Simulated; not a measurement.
# K2Mg2F8, PBE: a self-consistent calculation at fixed positions

Program: an electronic-structure code (development build), plane waves with its own PAW datasets. The cell is a known structure type with other elements put in, at an estimated volume. It was generated, and needn't be a real material.

## Input

Lengths are in Å, energies in eV and positions fractional. Keys for the starting density, mixing and convergence are left out.

```yaml
crystal:
  lattice:
    - [4.127981, 0.0, 0.0]
    - [2.063991, -7.258232, 0.0]
    - [0.0, 0.0, -5.821043]
  atoms:
    - { symbol: K, position: [0.85166, 0.29668, 0.4658] }
    - { symbol: K, position: [0.14834, 0.70332, 0.9658] }
    - { symbol: Mg, position: [0.41447, 0.17106, 0.0] }
    - { symbol: Mg, position: [0.58553, 0.82894, 0.5] }
    - { symbol: F, position: [0.3045, 0.391, 0.1955] }
    - { symbol: F, position: [0.6955, 0.609, 0.6955] }
    - { symbol: F, position: [0.3347, 0.3306, 0.735] }
    - { symbol: F, position: [0.6653, 0.6694, 0.235] }
    - { symbol: F, position: [0.4755, 0.049, 0.3108] }
    - { symbol: F, position: [0.5245, 0.951, 0.8108] }
    - { symbol: F, position: [0.9211, 0.1578, 0.0092] }
    - { symbol: F, position: [0.0789, 0.8422, 0.5092] }
kpoints:
  mp_grid: { grid: [5, 3, 3], shift: [0.0, 0.0, 0.5] }
magnetization:
  spin_polarized: false
scf:
  occupations: { method: gaussian, width: 0.1766 }
  lower_state_search: "off"
hamiltonian:
  pseudopotentials: { kind: paw }
  xc: pbe
basis:
  ecutwfc: 420
```

## Result

- Free energy: -13399.1588 eV per cell, -1116.5966 eV per atom (its zero depends on the PAW datasets)
- Energy extrapolated to zero smearing: -13399.0105 eV per cell
- Valence electrons: 94
- k-points at the start of the run: 16
- Spin: not polarised

Electrons near each atom are the smooth valence density's integral over a sphere (radii in Å: K 1.40, Mg 1.40, F 0.96). The spheres may overlap, only waves up to 11 Å⁻¹ are summed, and the values aren't ionic charges.

| Atom | Electrons |
|---|---|
| K 1 | 7.85 |
| K 2 | 7.85 |
| Mg 3 | 9.90 |
| Mg 4 | 9.90 |
| F 5 | 6.60 |
| F 6 | 6.60 |
| F 7 | 6.61 |
| F 8 | 6.61 |
| F 9 | 6.69 |
| F 10 | 6.69 |
| F 11 | 6.64 |
| F 12 | 6.64 |

Long-wave Fourier components of the smooth valence density, as its integral over the cell times exp(-iG·r), in electrons:

| h k l | d, Å | Re | Im |
|---|---|---|---|
| 0 1 0 | 7.258 | 7.31 | 0.00 |
| 0 1 1 | 4.541 | -3.44 | -12.7 |
| 0 1 -1 | 4.541 | 3.44 | -12.7 |
| 1 0 0 | 3.971 | -17.7 | 0.00 |
| 1 1 0 | 3.971 | -17.7 | 0.00 |
| 0 2 0 | 3.629 | -17.1 | 0.00 |
| 1 0 1 | 3.280 | 0.23 | -12.7 |
| 1 0 -1 | 3.280 | -0.23 | -12.7 |
| 1 1 1 | 3.280 | -0.23 | 12.7 |
| 1 1 -1 | 3.280 | 0.23 | 12.7 |
| 1 2 0 | 3.140 | 2.34 | 0.00 |
| 1 -1 0 | 3.140 | 2.34 | 0.00 |
| 0 2 1 | 3.080 | -4.51 | -22.6 |
| 0 2 -1 | 3.080 | 4.51 | -22.6 |

This state isn't known to be the ground state.
